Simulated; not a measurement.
# AuGd2Si4Al6, PBE: a self-consistent calculation at fixed positions

Program: an electronic-structure code (development build), plane waves with its own PAW datasets. The cell matches entry 4312596 of the Crystallography Open Database, at 1.046 times its volume per atom.

## Input

Lengths are in Å, energies in eV and positions fractional. Keys for the starting density, mixing and convergence are left out.

```yaml
crystal:
  lattice:
    - [4.238202, 0.0, 0.0]
    - [-2.119101, 3.670391, 0.0]
    - [-2.119101, 1.223464, 17.120036]
  atoms:
    - { symbol: Au, position: [0.0, 0.0, 0.0] }
    - { symbol: Gd, position: [0.43407, 0.56593, 0.30231] }
    - { symbol: Gd, position: [0.56593, 0.43407, 0.69769] }
    - { symbol: Si, position: [0.13538, 0.86462, 0.40614] }
    - { symbol: Si, position: [0.86462, 0.13538, 0.59386] }
    - { symbol: Si, position: [0.73343, 0.26657, 0.20019] }
    - { symbol: Si, position: [0.26657, 0.73343, 0.79981] }
    - { symbol: Al, position: [0.81469, 0.18531, 0.44397] }
    - { symbol: Al, position: [0.18531, 0.81469, 0.55603] }
    - { symbol: Al, position: [0.68268, 0.31732, 0.04794] }
    - { symbol: Al, position: [0.31732, 0.68268, 0.95206] }
    - { symbol: Al, position: [0.05126, 0.94874, 0.15378] }
    - { symbol: Al, position: [0.94874, 0.05126, 0.84622] }
kpoints:
  mp_grid: { grid: [5, 5, 1], shift: [0.5, 0.5, 0.0] }
magnetization:
  spin_polarized: false
scf:
  occupations: { method: fermi_dirac }
  lower_state_search: "off"
hamiltonian:
  pseudopotentials: { kind: paw }
  xc: pbe
basis:
  ecutwfc: 420
```

## Result

- Free energy: -37573.3831 eV per cell, -2890.2602 eV per atom (its zero depends on the PAW datasets)
- Energy extrapolated to zero smearing: -37572.4805 eV per cell
- Valence electrons: 89
- k-points at the start of the run: 9
- Spin: not polarised

Electrons near each atom are the smooth valence density's integral over a sphere (radii in Å: Au 1.40, Gd 1.40, Si 1.40, Al 1.40). The spheres may overlap, only waves up to 11 Å⁻¹ are summed, and the values aren't ionic charges.

| Atom | Electrons |
|---|---|
| Au 1 | 18.22 |
| Gd 2 | 15.85 |
| Gd 3 | 15.85 |
| Si 4 | 3.46 |
| Si 5 | 3.46 |
| Si 6 | 3.41 |
| Si 7 | 3.41 |
| Al 8 | 2.12 |
| Al 9 | 2.12 |
| Al 10 | 2.21 |
| Al 11 | 2.21 |
| Al 12 | 2.08 |
| Al 13 | 2.08 |

Long-wave Fourier components of the smooth valence density, as its integral over the cell times exp(-iG·r), in electrons:

| h k l | d, Å | Re | Im |
|---|---|---|---|
| 0 0 1 | 17.120 | 6.61 | 0.00 |
| 0 0 2 | 8.560 | -5.34 | 0.00 |
| 0 0 3 | 5.707 | 34.9 | 0.00 |
| 0 0 4 | 4.280 | 19.3 | 0.00 |
| 0 1 0 | 3.661 | -5.03 | 0.00 |
| 1 0 0 | 3.661 | -5.03 | 0.00 |
| 1 -1 -1 | 3.661 | -5.00 | 0.00 |
| 0 1 1 | 3.634 | 25.0 | 0.00 |
| 1 0 -1 | 3.634 | 25.0 | 0.00 |
| 1 -1 0 | 3.634 | 25.0 | 0.00 |
| 0 1 -1 | 3.529 | 11.2 | 0.00 |
| 1 0 1 | 3.529 | 11.2 | 0.00 |
| 1 -1 -2 | 3.529 | 11.2 | 0.00 |
| 0 1 2 | 3.456 | 21.3 | 0.00 |

This state isn't known to be the ground state.
